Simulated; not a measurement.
# Ag2Re2S4, PBE +U with spin-orbit coupling: a self-consistent calculation at fixed positions

Program: an electronic-structure code (development build), plane waves with its own PAW datasets. The cell is a known structure type with other elements put in, at an estimated volume. It was generated, and needn't be a real material.

## Input

Lengths are in Å, energies in eV and positions fractional. Keys for the starting density, mixing and convergence are left out.

```yaml
crystal:
  lattice:
    - [0.0, 5.722968, 0.0]
    - [5.722968, 0.0, 0.0]
    - [2.861484, 2.861484, -5.155193]
  atoms:
    - { symbol: Ag, position: [0.0, 0.0, 0.0] }
    - { symbol: Ag, position: [0.75, 0.25, 0.5] }
    - { symbol: Re, position: [0.5, 0.5, 0.0], spin: 2, spin_axis: [0.43661, 0.43661, -0.7866] }
    - { symbol: Re, position: [0.25, 0.75, 0.5], spin: -2, spin_axis: [0.43661, 0.43661, -0.7866] }
    - { symbol: S, position: [0.375, 0.425, 0.75] }
    - { symbol: S, position: [0.575, 0.125, 0.25] }
    - { symbol: S, position: [0.875, 0.825, 0.75] }
    - { symbol: S, position: [0.175, 0.625, 0.25] }
kpoints:
  mp_grid: { grid: [4, 4, 4], shift: [0.0, 0.0, 0.5] }
magnetization:
  noncollinear: true
  spin_orbit: true
scf:
  occupations: { method: methfessel_paxton, width: 0.039 }
hamiltonian:
  pseudopotentials: { kind: paw_fr }
  xc: pbe
  hubbard:
    projectors: all-electron-ortho-atomic
    sites: [{ species: Re, l: d, u_eff: 1.58 }]
basis:
  ecutwfc: 420
```

## Result

- Free energy: -40579.7243 eV per cell, -5072.4655 eV per atom (its zero depends on the PAW datasets)
- Energy extrapolated to zero smearing: -40579.7245 eV per cell
- Valence electrons: 92
- k-points at the start of the run: 40
- Spin: spinor wavefunctions
- Total spin moment of the cell: about (0.0, 0.0, 0.0) μB

Electrons near each atom are the smooth valence density's integral over a sphere (radii in Å: Ag 1.40, Re 1.40, S 1.32). The spheres may overlap, only waves up to 11 Å⁻¹ are summed, and the values aren't ionic charges. The spin moments are the program's own, under a smooth weight round each atom that overlaps its neighbours', so an atom can show some of a neighbour's spin and they needn't add up to the total.

| Atom | Electrons | Spin moment (x, y, z), μB |
|---|---|---|
| Ag 1 | 17.99 | 0.00, 0.00, 0.00 |
| Ag 2 | 17.99 | 0.00, 0.00, 0.00 |
| Re 3 | 14.05 | 0.00, 0.00, -0.08 |
| Re 4 | 14.05 | 0.00, 0.00, 0.08 |
| S 5 | 5.70 | 0.00, 0.00, 0.00 |
| S 6 | 5.70 | 0.00, 0.00, 0.00 |
| S 7 | 5.70 | 0.00, 0.00, 0.00 |
| S 8 | 5.70 | 0.00, 0.00, 0.00 |

Eigenvalues of the Hubbard occupation matrices (spin and orbital together):

- Re 3 5d: 0.46 0.46 0.49 0.50 0.51 0.51 0.74 0.80 0.81 0.82
- Re 4 5d: 0.46 0.46 0.49 0.50 0.51 0.51 0.74 0.80 0.81 0.82

Long-wave Fourier components of the smooth valence density, as its integral over the cell times exp(-iG·r), in electrons:

| h k l | d, Å | Re | Im |
|---|---|---|---|
| 0 1 0 | 5.004 | 2.37 | -2.37 |
| 0 1 1 | 5.004 | 2.37 | 2.37 |
| 1 0 0 | 5.004 | 2.37 | 2.37 |
| 1 0 1 | 5.004 | 2.37 | -2.37 |
| 1 1 0 | 3.183 | 43.7 | 10.9 |
| 1 1 2 | 3.183 | 43.7 | -10.9 |
| 1 -1 1 | 3.183 | 43.7 | 10.9 |
| 1 -1 -1 | 3.183 | 43.7 | -10.9 |
| 0 1 2 | 2.946 | 5.50 | -5.50 |
| 0 1 -1 | 2.946 | 5.50 | 5.50 |
| 1 0 2 | 2.946 | 5.50 | 5.50 |
| 1 0 -1 | 2.946 | 5.50 | -5.50 |
| 0 2 1 | 2.861 | 31.5 | 0.00 |
| 2 0 1 | 2.861 | 31.5 | 0.00 |

This state isn't known to be the ground state.
